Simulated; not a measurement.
# LiRhO6, PBE +U: a self-consistent calculation at fixed positions

Program: an electronic-structure code (development build), plane waves with its own PAW datasets. The cell is a known structure type with other elements put in, at an estimated volume. It was generated, and needn't be a real material.

## Input

Lengths are in Å, energies in eV and positions fractional. Keys for the starting density, mixing and convergence are left out.

```yaml
crystal:
  lattice:
    - [2.327279, 4.030962, 0.0]
    - [-2.327279, 4.030962, 0.0]
    - [0.0, -2.687308, 4.190435]
  atoms:
    - { symbol: Li, position: [0.5, 0.5, 0.5] }
    - { symbol: Rh, position: [0.0, 0.0, 0.0], spin: 1.0 }
    - { symbol: O, position: [0.2352, 0.8902, 0.7615] }
    - { symbol: O, position: [0.6361, 0.2352, 0.7615] }
    - { symbol: O, position: [0.8902, 0.6361, 0.7615] }
    - { symbol: O, position: [0.7648, 0.1098, 0.2385] }
    - { symbol: O, position: [0.3639, 0.7648, 0.2385] }
    - { symbol: O, position: [0.1098, 0.3639, 0.2385] }
kpoints:
  mp_grid: { grid: [5, 5, 4], shift: [0.5, 0.5, 0.0] }
magnetization:
  spin_polarized: true
scf:
  occupations: { method: fermi_dirac }
hamiltonian:
  pseudopotentials: { kind: paw }
  xc: pbe
  hubbard:
    projectors: all-electron-ortho-atomic
    sites:
      - { species: Rh, l: d, u_eff: 0.61 }
      - { species: O, l: p, u_eff: 0.0 }
    v: [{ species: [Rh, O], l: [d, p], v: 0.62, r_cut: 2.064 }]
basis:
  ecutwfc: 420
```

## Result

- Free energy: -9994.2859 eV per cell, -1249.2857 eV per atom (its zero depends on the PAW datasets)
- Energy extrapolated to zero smearing: -9994.1923 eV per cell
- Valence electrons: 56
- k-points at the start of the run: 51
- Spin: collinear
- Total spin moment of the cell: about -2.0 μB

Electrons near each atom are the smooth valence density's integral over a sphere (radii in Å: Li 1.40, Rh 1.40, O 0.95). The spheres may overlap, only waves up to 11 Å⁻¹ are summed, and the values aren't ionic charges. The spin moments are the program's own, from other spheres that don't overlap.

| Atom | Electrons | Spin moment, μB |
|---|---|---|
| Li 1 | 4.79 | 0.00 |
| Rh 2 | 19.96 | 0.10 |
| O 3 | 5.62 | -0.30 |
| O 4 | 5.63 | -0.30 |
| O 5 | 5.62 | -0.30 |
| O 6 | 5.62 | -0.30 |
| O 7 | 5.63 | -0.30 |
| O 8 | 5.62 | -0.30 |

Long-wave Fourier components of the smooth valence density, as its integral over the cell times exp(-iG·r), in electrons:

| h k l | d, Å | Re | Im |
|---|---|---|---|
| 0 0 1 | 4.190 | 12.6 | 0.00 |
| 0 1 0 | 3.838 | 12.0 | 0.00 |
| 1 0 0 | 3.838 | 12.0 | 0.00 |
| 1 1 -1 | 3.838 | 12.0 | 0.00 |
| 0 1 -1 | 3.393 | 17.1 | 0.00 |
| 1 0 -1 | 3.393 | 17.1 | 0.00 |
| 1 1 0 | 3.393 | 17.1 | 0.00 |
| 0 1 1 | 2.478 | 7.48 | 0.00 |
| 1 0 1 | 2.478 | 7.48 | 0.00 |
| 1 1 -2 | 2.478 | 7.48 | 0.00 |
| 1 2 -1 | 2.327 | -0.26 | 0.00 |
| 1 -1 0 | 2.327 | -0.26 | 0.00 |
| 2 1 -1 | 2.327 | -0.26 | 0.00 |
| 0 1 -2 | 2.133 | 4.67 | 0.00 |

This state isn't known to be the ground state.
